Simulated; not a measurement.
# Te3Ag, a composed functional: a self-consistent calculation at fixed positions

Program: an electronic-structure code (development build), plane waves with its own PAW datasets. The cell is a crystal's, with a point defect. It was generated, and needn't be a real material.

## Input

Lengths are in Å, energies in eV and positions fractional. Keys for the starting density, mixing and convergence are left out.

```yaml
crystal:
  lattice:
    - [4.103173, 2.354599, 1.644994]
    - [-4.232096, 2.487938, 1.772749]
    - [0.051014, -4.838535, 1.703201]
  atoms:
    - { symbol: Te, position: [0.005125, 0.005618, 0.020814] }
    - { symbol: Te, position: [0.503036, 0.999454, 0.504306] }
    - { symbol: Te, position: [0.483081, 0.5011, 0.003216] }
    - { symbol: Ag, position: [0.983807, 0.487814, 0.484324] }
kpoints:
  mp_grid: { grid: [5, 4, 4], shift: [0.0, 0.0, 0.0] }
magnetization:
  spin_polarized: false
scf:
  occupations: { method: tetrahedron }
  lower_state_search: "off"
hamiltonian:
  pseudopotentials: { kind: paw }
  xc:
    exchange: { pbe: { weight: 1.0, kappa: 0.646, mu: 0.2355 } }
    correlation: lda
basis:
  ecutwfc: 420
```

## Result

- Free energy: -28797.5236 eV per cell, -7199.3809 eV per atom (its zero depends on the PAW datasets)
- Valence electrons: 67
- k-points at the start of the run: 42
- Spin: not polarised

Electrons near each atom are the smooth valence density's integral over a sphere (radii in Å: Te 1.40, Ag 1.40). The spheres may overlap, only waves up to 11 Å⁻¹ are summed, and the values aren't ionic charges.

| Atom | Electrons |
|---|---|
| Te 1 | 14.17 |
| Te 2 | 14.17 |
| Te 3 | 14.16 |
| Ag 4 | 18.05 |

Long-wave Fourier components of the smooth valence density, as the integral over the cell of the density times exp(-iG·r), in electrons:

| h k l | d, Å | Re | Im |
|---|---|---|---|
| 0 1 0 | 4.251 | -3.36 | -1.47 |
| 0 1 -1 | 4.243 | 3.36 | 0.28 |
| 0 0 1 | 4.181 | -3.43 | -2.95 |
| 1 -1 0 | 4.165 | -3.48 | 1.25 |
| 1 0 -1 | 4.127 | -3.38 | -0.28 |
| 1 0 0 | 4.108 | 3.40 | 0.14 |
| 1 1 -1 | 2.961 | 40.3 | 2.81 |
| 1 -1 -1 | 2.961 | 40.2 | 1.59 |
| 1 -1 1 | 2.941 | 40.0 | 0.76 |
| 0 2 -1 | 2.465 | -2.88 | -0.34 |
| 1 -2 0 | 2.449 | 2.92 | -0.99 |
| 1 -2 1 | 2.442 | -2.86 | -2.37 |
| 0 1 1 | 2.429 | 2.60 | 0.99 |
| 0 1 -2 | 2.424 | -2.99 | 3.16 |

This state isn't known to be the ground state.
